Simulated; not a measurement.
# Mo2Zr2O8, a composed functional: a self-consistent calculation at fixed positions

Program: an electronic-structure code (development build), plane waves with its own PAW datasets. The cell is a known structure type with other elements put in, at an estimated volume. It was generated, and needn't be a real material.

## Input

Lengths are in Å, energies in eV and positions fractional. Keys for the starting density, mixing and convergence are left out.

```yaml
crystal:
  lattice:
    - [4.83618418, 0.0, 0.0]
    - [0.0, 5.90143529, 0.0]
    - [-0.04639177, 0.0, 5.1017703]
  atoms:
    - { symbol: Mo, position: [0.0, 0.185, 0.25] }
    - { symbol: Mo, position: [0.0, 0.815, 0.75] }
    - { symbol: Zr, position: [0.5, 0.67338, 0.25] }
    - { symbol: Zr, position: [0.5, 0.32662, 0.75] }
    - { symbol: O, position: [0.2179, 0.8928, 0.0646] }
    - { symbol: O, position: [0.7821, 0.8928, 0.4354] }
    - { symbol: O, position: [0.7821, 0.1072, 0.9354] }
    - { symbol: O, position: [0.2179, 0.1072, 0.5646] }
    - { symbol: O, position: [0.2551, 0.3772, 0.1021] }
    - { symbol: O, position: [0.7449, 0.3772, 0.3979] }
    - { symbol: O, position: [0.7449, 0.6228, 0.8979] }
    - { symbol: O, position: [0.2551, 0.6228, 0.6021] }
kpoints:
  mp_grid: { grid: [4, 3, 4], shift: [0.0, 0.0, 0.0] }
magnetization:
  spin_polarized: false
scf:
  occupations: { method: tetrahedron }
  lower_state_search: "off"
hamiltonian:
  pseudopotentials: { kind: paw }
  xc: { exchange: r2scan, correlation: pbesol }
basis:
  ecutwfc: 500
```

## Result

- Free energy: -22923.6943 eV per cell, -1910.3079 eV per atom (its zero depends on the PAW datasets)
- Valence electrons: 100
- k-points at the start of the run: 20
- Spin: not polarised

Electrons near each atom are the smooth valence density's integral over a sphere (radii in Å: Mo 1.40, Zr 1.40, O 0.95). The spheres may overlap, only waves up to 11 Å⁻¹ are summed, and the values aren't ionic charges.

| Atom | Electrons |
|---|---|
| Mo 1 | 13.43 |
| Mo 2 | 13.43 |
| Zr 3 | 10.09 |
| Zr 4 | 10.09 |
| O 5 | 5.80 |
| O 6 | 5.80 |
| O 7 | 5.80 |
| O 8 | 5.80 |
| O 9 | 5.85 |
| O 10 | 5.85 |
| O 11 | 5.85 |
| O 12 | 5.85 |

Long-wave Fourier components of the smooth valence density, as its integral over the cell times exp(-iG·r), in electrons:

| h k l | d, Å | Re | Im |
|---|---|---|---|
| 0 1 0 | 5.901 | 1.89 | 0.00 |
| 1 0 0 | 4.836 | 7.74 | 0.00 |
| 0 1 1 | 3.860 | -7.51 | 0.00 |
| 0 1 -1 | 3.860 | 7.51 | 0.00 |
| 1 1 0 | 3.740 | 17.5 | 0.00 |
| 1 -1 0 | 3.740 | 17.5 | 0.00 |
| 1 1 -1 | 3.027 | 23.2 | 0.00 |
| 1 -1 -1 | 3.027 | -23.2 | 0.00 |
| 1 1 1 | 3.006 | -23.0 | 0.00 |
| 1 -1 1 | 3.006 | 23.0 | 0.00 |
| 0 2 0 | 2.951 | -12.3 | 0.00 |
| 0 2 1 | 2.554 | -1.32 | 0.00 |
| 0 2 -1 | 2.554 | 1.32 | 0.00 |
| 0 0 2 | 2.551 | -6.57 | 0.00 |

This state isn't known to be the ground state.
